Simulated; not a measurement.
# Mg6Sb4, a composed functional: a self-consistent calculation at fixed positions

Program: an electronic-structure code (development build), plane waves with its own PAW datasets. The cell is a known structure type with other elements put in, at an estimated volume, with no exact symmetry. It was generated, and needn't be a real material.

## Input

Lengths are in Å, energies in eV and positions fractional. Keys for the starting density, mixing and convergence are left out.

```yaml
crystal:
  lattice:
    - [6.58178874, 3.77366831, -0.02345498]
    - [-2.22997267, 3.83609719, 0.00103294]
    - [-0.01935795, -0.00929051, 6.96048182]
  atoms:
    - { symbol: Mg, position: [0.162663, 0.464554, 0.627694] }
    - { symbol: Mg, position: [0.664886, 0.003587, 0.631443] }
    - { symbol: Mg, position: [0.332173, 0.987232, 0.351992] }
    - { symbol: Mg, position: [0.836571, 0.520317, 0.367079] }
    - { symbol: Sb, position: [0.183469, 0.486433, 0.236956] }
    - { symbol: Sb, position: [0.656444, 0.975259, 0.236085] }
    - { symbol: Sb, position: [0.343323, 0.996365, 0.764622] }
    - { symbol: Sb, position: [0.840501, 0.489696, 0.769835] }
    - { symbol: Mg, position: [0.00149, 0.000852, 0.994327] }
    - { symbol: Mg, position: [0.496361, 0.488466, 0.987219] }
kpoints:
  mp_grid: { grid: [3, 4, 3], shift: [0.0, 0.5, 0.5] }
magnetization:
  spin_polarized: false
scf:
  occupations: { method: fermi_dirac }
  lower_state_search: "off"
hamiltonian:
  pseudopotentials: { kind: paw }
  xc: { exchange: rpbe, correlation: lda }
basis:
  ecutwfc: 420
```

## Result

- Free energy: -37841.2475 eV per cell, -3784.1248 eV per atom (its zero depends on the PAW datasets)
- Energy extrapolated to zero smearing: -37841.2470 eV per cell
- Valence electrons: 120
- k-points at the start of the run: 18
- Spin: not polarised

Electrons near each atom are the smooth valence density's integral over a sphere (radii in Å: Mg 1.40, Sb 1.40). The spheres may overlap, only waves up to 11 Å⁻¹ are summed, and the values aren't ionic charges.

| Atom | Electrons |
|---|---|
| Mg 1 | 9.10 |
| Mg 2 | 9.11 |
| Mg 3 | 9.19 |
| Mg 4 | 9.05 |
| Sb 5 | 13.49 |
| Sb 6 | 13.46 |
| Sb 7 | 13.45 |
| Sb 8 | 13.45 |
| Mg 9 | 8.74 |
| Mg 10 | 8.79 |

Long-wave Fourier components of the smooth valence density, as its integral over the cell times exp(-iG·r), in electrons:

| h k l | d, Å | Re | Im |
|---|---|---|---|
| 1 0 0 | 7.587 | -1.93 | -1.35 |
| 0 0 1 | 6.960 | -0.78 | 0.17 |
| 1 0 -1 | 5.145 | 1.22 | -1.69 |
| 1 0 1 | 5.113 | -2.31 | 1.02 |
| 0 1 0 | 4.437 | 0.19 | -0.62 |
| 1 -1 0 | 3.840 | -19.3 | 2.48 |
| 1 1 0 | 3.820 | -25.4 | -1.33 |
| 2 0 0 | 3.793 | -19.4 | 1.81 |
| 0 1 1 | 3.742 | 4.12 | -0.74 |
| 0 1 -1 | 3.741 | -3.55 | 0.10 |
| 0 0 2 | 3.480 | -28.5 | 2.38 |
| 1 -1 -1 | 3.367 | 7.28 | 0.74 |
| 1 -1 1 | 3.357 | 36.2 | -3.76 |
| 1 1 -1 | 3.353 | 9.55 | -1.89 |

This state isn't known to be the ground state.
